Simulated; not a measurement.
# ZnBr2, PBE: a self-consistent calculation at fixed positions

Program: an electronic-structure code (development build), plane waves with its own PAW datasets. The cell is strained, with displaced atoms. It was generated, and needn't be a real material.

## Input

Lengths are in Å, energies in eV and positions fractional. Keys for the starting density, mixing and convergence are left out.

```yaml
crystal:
  lattice:
    - [3.813838, -0.083993, -0.055986]
    - [-1.979659, 3.349688, -0.034862]
    - [-0.040675, -2.320719, 6.279293]
  atoms:
    - { symbol: Zn, position: [0.002683, 0.985073, 0.029163] }
    - { symbol: Br, position: [0.237413, 0.452193, 0.732966] }
    - { symbol: Br, position: [0.753335, 0.502702, 0.264899] }
kpoints:
  mp_grid: { grid: [6, 6, 3], shift: [0.5, 0.5, 0.0] }
magnetization:
  spin_polarized: false
scf:
  occupations: { method: fermi_dirac }
  lower_state_search: "off"
hamiltonian:
  pseudopotentials: { kind: paw }
  xc: pbe
basis:
  ecutwfc: 420
```

## Result

- Free energy: -8887.4948 eV per cell, -2962.4983 eV per atom (its zero depends on the PAW datasets)
- Energy extrapolated to zero smearing: -8887.4948 eV per cell
- Valence electrons: 26
- k-points at the start of the run: 54
- Spin: not polarised

Electrons near each atom are the smooth valence density's integral over a sphere (radii in Å: Zn 1.40, Br 1.40). The spheres may overlap, only waves up to 11 Å⁻¹ are summed, and the values aren't ionic charges.

| Atom | Electrons |
|---|---|
| Zn 1 | 10.88 |
| Br 2 | 6.00 |
| Br 3 | 6.06 |

Long-wave Fourier components of the smooth valence density, as its integral over the cell times exp(-iG·r), in electrons:

| h k l | d, Å | Re | Im |
|---|---|---|---|
| 0 0 1 | 6.232 | 9.41 | -1.87 |
| 1 -1 0 | 3.317 | 9.44 | -1.04 |
| 0 1 -1 | 3.275 | 8.00 | 2.34 |
| 1 0 0 | 3.167 | 8.85 | -0.14 |
| 1 -1 1 | 3.160 | 2.00 | -1.84 |
| 0 0 2 | 3.116 | 1.95 | -3.17 |
| 1 0 -1 | 3.103 | 2.34 | 1.28 |
| 0 1 0 | 3.078 | 2.59 | -0.04 |
| 0 1 -2 | 2.748 | 11.8 | 4.16 |
| 1 -1 -1 | 2.741 | 12.5 | 0.05 |
| 1 0 1 | 2.608 | 11.7 | -1.40 |
| 1 0 -2 | 2.504 | 7.57 | 2.59 |
| 1 -1 2 | 2.493 | 6.91 | -3.48 |
| 0 1 1 | 2.430 | 8.15 | -0.54 |

This state isn't known to be the ground state.
